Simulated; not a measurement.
# Ir3Zr3Sn3I2O2Br2, a composed functional: a self-consistent calculation at fixed positions

Program: an electronic-structure code (development build), plane waves with its own PAW datasets. The cell is a stack of two films. It was generated, and needn't be a real material.

## Input

Lengths are in Å, energies in eV and positions fractional. Keys for the starting density, mixing and convergence are left out.

```yaml
crystal:
  lattice:
    - [3.755478, -0.029214, 0.00256]
    - [-0.064153, 8.143852, -0.013142]
    - [0.007736, -0.018085, 11.225246]
  atoms:
    - { symbol: Ir, position: [0.790992, 0.190551, 0.46854] }
    - { symbol: Zr, position: [0.856895, 0.772764, 0.450759] }
    - { symbol: Zr, position: [0.817992, 0.89537, 0.122943] }
    - { symbol: Zr, position: [0.797821, 0.374359, 0.259511] }
    - { symbol: Sn, position: [0.3757, 0.422952, 0.463771] }
    - { symbol: Sn, position: [0.363857, 0.025776, 0.296537] }
    - { symbol: Sn, position: [0.325913, 0.551096, 0.070775] }
    - { symbol: Ir, position: [0.280076, 0.689465, 0.295132] }
    - { symbol: Ir, position: [0.3778, 0.174359, 0.097011] }
    - { symbol: I, position: [0.592989, 0.556974, 0.686963] }
    - { symbol: I, position: [0.099873, 0.335252, 0.881417] }
    - { symbol: O, position: [0.126648, 0.406165, 0.679481] }
    - { symbol: O, position: [0.559443, 0.450124, 0.881077] }
    - { symbol: Br, position: [0.108415, 0.762148, 0.678857] }
    - { symbol: Br, position: [0.619568, 0.078883, 0.900207] }
kpoints:
  mp_grid: { grid: [5, 3, 2], shift: [0.0, 0.0, 0.0] }
magnetization:
  spin_polarized: false
scf:
  occupations: { method: fermi_dirac }
  lower_state_search: "off"
hamiltonian:
  pseudopotentials: { kind: paw }
  xc: { exchange: { rpw86: 0.42, pbe: 0.58 }, correlation: lda }
basis:
  ecutwfc: 420
```

## Result

- Free energy: -89223.5764 eV per cell, -5948.2384 eV per atom (its zero depends on the PAW datasets)
- Energy extrapolated to zero smearing: -89223.4171 eV per cell
- Valence electrons: 189
- k-points at the start of the run: 16
- Spin: not polarised

Electrons near each atom are the smooth valence density's integral over a sphere (radii in Å: Ir 1.40, Zr 1.40, Sn 1.40, I 1.40, O 0.95, Br 1.40). The spheres may overlap, only waves up to 11 Å⁻¹ are summed, and the values aren't ionic charges.

| Atom | Electrons |
|---|---|
| Ir 1 | 15.91 |
| Zr 2 | 10.10 |
| Zr 3 | 9.93 |
| Zr 4 | 9.96 |
| Sn 5 | 12.50 |
| Sn 6 | 12.49 |
| Sn 7 | 12.29 |
| Ir 8 | 16.09 |
| Ir 9 | 16.01 |
| I 10 | 15.29 |
| I 11 | 15.31 |
| O 12 | 5.62 |
| O 13 | 5.77 |
| Br 14 | 6.38 |
| Br 15 | 6.25 |

Long-wave Fourier components of the smooth valence density, as its integral over the cell times exp(-iG·r), in electrons:

| h k l | d, Å | Re | Im |
|---|---|---|---|
| 0 0 1 | 11.225 | -5.38 | -27.3 |
| 0 1 0 | 8.143 | -28.1 | -18.3 |
| 0 1 -1 | 6.601 | -1.09 | 13.0 |
| 0 1 1 | 6.581 | 11.0 | -37.4 |
| 0 0 2 | 5.613 | -0.95 | 5.70 |
| 0 1 -2 | 4.628 | -7.85 | -20.8 |
| 0 1 2 | 4.614 | 18.9 | -19.8 |
| 0 2 0 | 4.072 | -0.33 | -3.43 |
| 0 2 -1 | 3.832 | 21.3 | -7.76 |
| 0 2 1 | 3.824 | 0.22 | 9.02 |
| 1 0 0 | 3.755 | -16.9 | -13.6 |
| 0 0 3 | 3.742 | -1.84 | -13.4 |
| 1 0 1 | 3.563 | -15.6 | -7.54 |
| 1 0 -1 | 3.560 | 6.23 | -24.6 |

This state isn't known to be the ground state.
